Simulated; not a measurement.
# MgSn3O12Ba4, r2SCAN +U: a self-consistent calculation at fixed positions

Program: an electronic-structure code (development build), plane waves with its own PAW datasets. The cell is a crystal's, with a point defect. It was generated, and needn't be a real material.

## Input

Lengths are in Å, energies in eV and positions fractional. Keys for the starting density, mixing and convergence are left out.

```yaml
crystal:
  lattice:
    - [4.13426268, 4.13426268, 0.0]
    - [-4.13426268, 4.13426268, 0.0]
    - [0.0, 0.0, 8.26852536]
  atoms:
    - { symbol: Mg, position: [0.986349955, 0.013650045, 0.014416846] }
    - { symbol: Sn, position: [0.0, 0.0, 0.486329562] }
    - { symbol: Sn, position: [0.513670438, 0.486329562, 0.0] }
    - { symbol: Sn, position: [0.5, 0.5, 0.5] }
    - { symbol: O, position: [0.25, 0.75, 0.0], spin: 1.0 }
    - { symbol: O, position: [0.25, 0.75, 0.5] }
    - { symbol: O, position: [0.75, 0.25, 0.0] }
    - { symbol: O, position: [0.75, 0.25, 0.5] }
    - { symbol: O, position: [0.25, 0.25, 0.0] }
    - { symbol: O, position: [0.25, 0.25, 0.5] }
    - { symbol: O, position: [0.75, 0.75, 0.0] }
    - { symbol: O, position: [0.75, 0.75, 0.5] }
    - { symbol: O, position: [0.0, 0.0, 0.25] }
    - { symbol: O, position: [0.0, 0.0, 0.75], spin: 1.0 }
    - { symbol: O, position: [0.5, 0.5, 0.25] }
    - { symbol: O, position: [0.5, 0.5, 0.75] }
    - { symbol: Ba, position: [0.5, 0.0, 0.25] }
    - { symbol: Ba, position: [0.5, 0.0, 0.75] }
    - { symbol: Ba, position: [0.0, 0.5, 0.25] }
    - { symbol: Ba, position: [0.0, 0.5, 0.75] }
kpoints:
  mp_grid: { grid: [3, 3, 2], shift: [0.0, 0.0, 0.5] }
magnetization:
  spin_polarized: true
scf:
  occupations: { method: fermi_dirac, width: 0.0435 }
hamiltonian:
  pseudopotentials: { kind: paw }
  xc: r2scan
  hubbard:
    projectors: all-electron-ortho-atomic
    sites: [{ species: O, l: p, u_eff: 6.28 }]
basis:
  ecutwfc: 500
```

## Result

- Free energy: -50719.1614 eV per cell, -2535.9581 eV per atom (its zero depends on the PAW datasets)
- Energy extrapolated to zero smearing: -50719.1614 eV per cell
- Valence electrons: 164
- k-points at the start of the run: 9 (the crystal's symmetry wasn't imposed)
- Spin: collinear
- Total spin moment of the cell: about 2.0 μB

Electrons near each atom are the smooth valence density's integral over a sphere (radii in Å: Mg 1.40, Sn 1.40, O 0.95, Ba 1.40). The spheres may overlap, only waves up to 11 Å⁻¹ are summed, and the values aren't ionic charges. The spin moments are the program's own, from other spheres that don't overlap.

| Atom | Electrons | Spin moment, μB |
|---|---|---|
| Mg 1 | 9.79 | 0.00 |
| Sn 2 | 12.63 | 0.00 |
| Sn 3 | 12.66 | 0.00 |
| Sn 4 | 12.56 | 0.00 |
| O 5 | 5.51 | 0.84 |
| O 6 | 5.84 | 0.00 |
| O 7 | 5.86 | 0.00 |
| O 8 | 5.84 | 0.00 |
| O 9 | 5.79 | 0.03 |
| O 10 | 5.84 | 0.01 |
| O 11 | 5.79 | 0.03 |
| O 12 | 5.84 | 0.01 |
| O 13 | 5.86 | 0.00 |
| O 14 | 5.51 | 0.84 |
| O 15 | 5.84 | 0.00 |
| O 16 | 5.84 | 0.00 |
| Ba 17 | 7.34 | 0.00 |
| Ba 18 | 7.34 | 0.01 |
| Ba 19 | 7.34 | 0.00 |
| Ba 20 | 7.34 | 0.01 |

Long-wave Fourier components of the smooth valence density, as its integral over the cell times exp(-iG·r), in electrons:

| h k l | d, Å | Re | Im |
|---|---|---|---|
| 0 0 1 | 8.268 | -3.24 | -2.17 |
| 0 1 0 | 5.847 | -2.88 | -2.00 |
| 1 0 0 | 5.847 | -2.88 | 2.00 |
| 0 1 1 | 4.774 | -2.30 | -3.94 |
| 0 1 -1 | 4.774 | -2.18 | 0.04 |
| 1 0 1 | 4.774 | -2.18 | -0.04 |
| 1 0 -1 | 4.774 | -2.30 | 3.94 |
| 0 0 2 | 4.134 | 37.3 | 0.25 |
| 1 1 0 | 4.134 | 37.1 | 0.00 |
| 1 -1 0 | 4.134 | 37.3 | -0.32 |
| 1 1 1 | 3.698 | -1.75 | -1.69 |
| 1 1 -1 | 3.698 | -1.75 | 1.69 |
| 1 -1 1 | 3.698 | -1.29 | -2.09 |
| 1 -1 -1 | 3.698 | -1.52 | 1.56 |

This state isn't known to be the ground state.
